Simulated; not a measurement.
# Sb4Pr2Pd2, r2SCAN: a self-consistent calculation at fixed positions

Program: an electronic-structure code (development build), plane waves with its own PAW datasets. The cell is strained, with displaced atoms. It was generated, and needn't be a real material.

## Input

Lengths are in Å, energies in eV and positions fractional. Keys for the starting density, mixing and convergence are left out.

```yaml
crystal:
  lattice:
    - [4.501691, -0.001589, 0.077672]
    - [-0.001589, 4.614974, -0.02475]
    - [0.17038, -0.05429, 9.534513]
  atoms:
    - { symbol: Sb, position: [0.740073, 0.23931, 0.496781] }
    - { symbol: Sb, position: [0.273259, 0.770406, 0.485765] }
    - { symbol: Sb, position: [0.24161, 0.252267, 0.63884] }
    - { symbol: Sb, position: [0.731497, 0.784782, 0.323693] }
    - { symbol: Pr, position: [0.257406, 0.270728, 0.275177] }
    - { symbol: Pr, position: [0.77922, 0.742497, 0.737927] }
    - { symbol: Pd, position: [0.732794, 0.262416, 0.001434] }
    - { symbol: Pd, position: [0.241906, 0.763172, 0.997079] }
kpoints:
  mp_grid: { grid: [4, 4, 2], shift: [0.5, 0.0, 0.0] }
magnetization:
  spin_polarized: false
scf:
  occupations: { method: fermi_dirac }
  lower_state_search: standard
hamiltonian:
  pseudopotentials: { kind: paw }
  xc: r2scan
basis:
  ecutwfc: 500
```

## Result

- Free energy: -53858.8014 eV per cell, -6732.3502 eV per atom (its zero depends on the PAW datasets)
- Energy extrapolated to zero smearing: -53858.4901 eV per cell
- Valence electrons: 122
- k-points at the start of the run: 16
- Spin: not polarised

Electrons near each atom are the smooth valence density's integral over a sphere (radii in Å: Sb 1.40, Pr 1.40, Pd 1.40). The spheres may overlap, only waves up to 11 Å⁻¹ are summed, and the values aren't ionic charges.

| Atom | Electrons |
|---|---|
| Sb 1 | 13.60 |
| Sb 2 | 13.60 |
| Sb 3 | 13.47 |
| Sb 4 | 13.40 |
| Pr 5 | 10.54 |
| Pr 6 | 10.42 |
| Pd 7 | 16.99 |
| Pd 8 | 16.99 |

Long-wave Fourier components of the smooth valence density, as its integral over the cell times exp(-iG·r), in electrons:

| h k l | d, Å | Re | Im |
|---|---|---|---|
| 0 0 1 | 9.530 | -11.7 | -3.10 |
| 0 0 2 | 4.765 | 27.3 | 2.16 |
| 0 1 0 | 4.615 | 3.16 | -0.32 |
| 1 0 0 | 4.500 | -2.82 | -0.23 |
| 0 1 -1 | 4.171 | -5.51 | 4.80 |
| 0 1 1 | 4.136 | -0.15 | 1.31 |
| 1 0 1 | 4.125 | 3.83 | 6.32 |
| 1 0 -1 | 4.015 | -0.76 | -0.95 |
| 0 1 -2 | 3.333 | 17.5 | -6.38 |
| 1 0 2 | 3.330 | -14.9 | -5.98 |
| 0 1 2 | 3.297 | -14.0 | -2.60 |
| 1 -1 0 | 3.222 | -12.8 | -0.92 |
| 1 1 0 | 3.221 | 12.1 | 1.18 |
| 1 0 -2 | 3.216 | 8.72 | -2.07 |

This state isn't known to be the ground state.
